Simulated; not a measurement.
# Si, B3LYP: a self-consistent calculation at fixed positions

Program: an electronic-structure code (development build), plane waves with its own PAW datasets. The system is an isolated atom, molecule or cluster in a periodic box.

## Input

Lengths are in Å, energies in eV and positions fractional. Keys for the starting density, mixing and convergence are left out.

```yaml
crystal:
  lattice:
    - [10.149223, 0.0, 0.0]
    - [0.0, 10.149223, 0.0]
    - [0.0, 0.0, 10.149223]
  atoms:
    - { symbol: Si, position: [0.5, 0.5, 0.5], spin: 2.0 }
kpoints:
  mp_grid: { grid: [1, 1, 1], shift: [0, 0, 0] }
magnetization:
  spin_polarized: true
scf:
  occupations: { method: fermi_dirac }
hamiltonian:
  pseudopotentials: { kind: paw }
  xc: b3lyp
basis:
  ecutwfc: 420
```

## Result

- Free energy: -635.8272 eV per cell, -635.8272 eV per atom (its zero depends on the PAW datasets)
- Energy extrapolated to zero smearing: -635.8270 eV per cell
- Valence electrons: 4
- k-points at the start of the run: 1
- Spin: collinear
- Total spin moment of the cell: about 2.0 μB

Electrons near each atom are the smooth valence density's integral over a sphere (radii in Å: Si 1.40). The spheres may overlap, only waves up to 11 Å⁻¹ are summed, and the values aren't ionic charges. The spin moments are the program's own, from other spheres that don't overlap.

| Atom | Electrons | Spin moment, μB |
|---|---|---|
| Si 1 | 2.57 | 2.00 |

Long-wave Fourier components of the smooth valence density, as its integral over the cell times exp(-iG·r), in electrons:

| h k l | d, Å | Re | Im |
|---|---|---|---|
| 0 0 1 | 10.149 | -3.56 | 0.00 |
| 0 1 0 | 10.149 | -3.52 | 0.00 |
| 1 0 0 | 10.149 | -3.47 | 0.00 |
| 0 1 1 | 7.177 | 3.01 | 0.00 |
| 0 1 -1 | 7.177 | 3.28 | 0.00 |
| 1 0 1 | 7.177 | 3.06 | 0.00 |
| 1 0 -1 | 7.177 | 3.14 | 0.00 |
| 1 1 0 | 7.177 | 3.10 | 0.00 |
| 1 -1 0 | 7.177 | 3.03 | 0.00 |
| 1 1 1 | 5.860 | -2.61 | 0.00 |
| 1 1 -1 | 5.860 | -2.93 | 0.00 |
| 1 -1 1 | 5.860 | -2.79 | 0.00 |
| 1 -1 -1 | 5.860 | -2.63 | 0.00 |
| 0 0 2 | 5.075 | 2.55 | 0.00 |

This state isn't known to be the ground state.
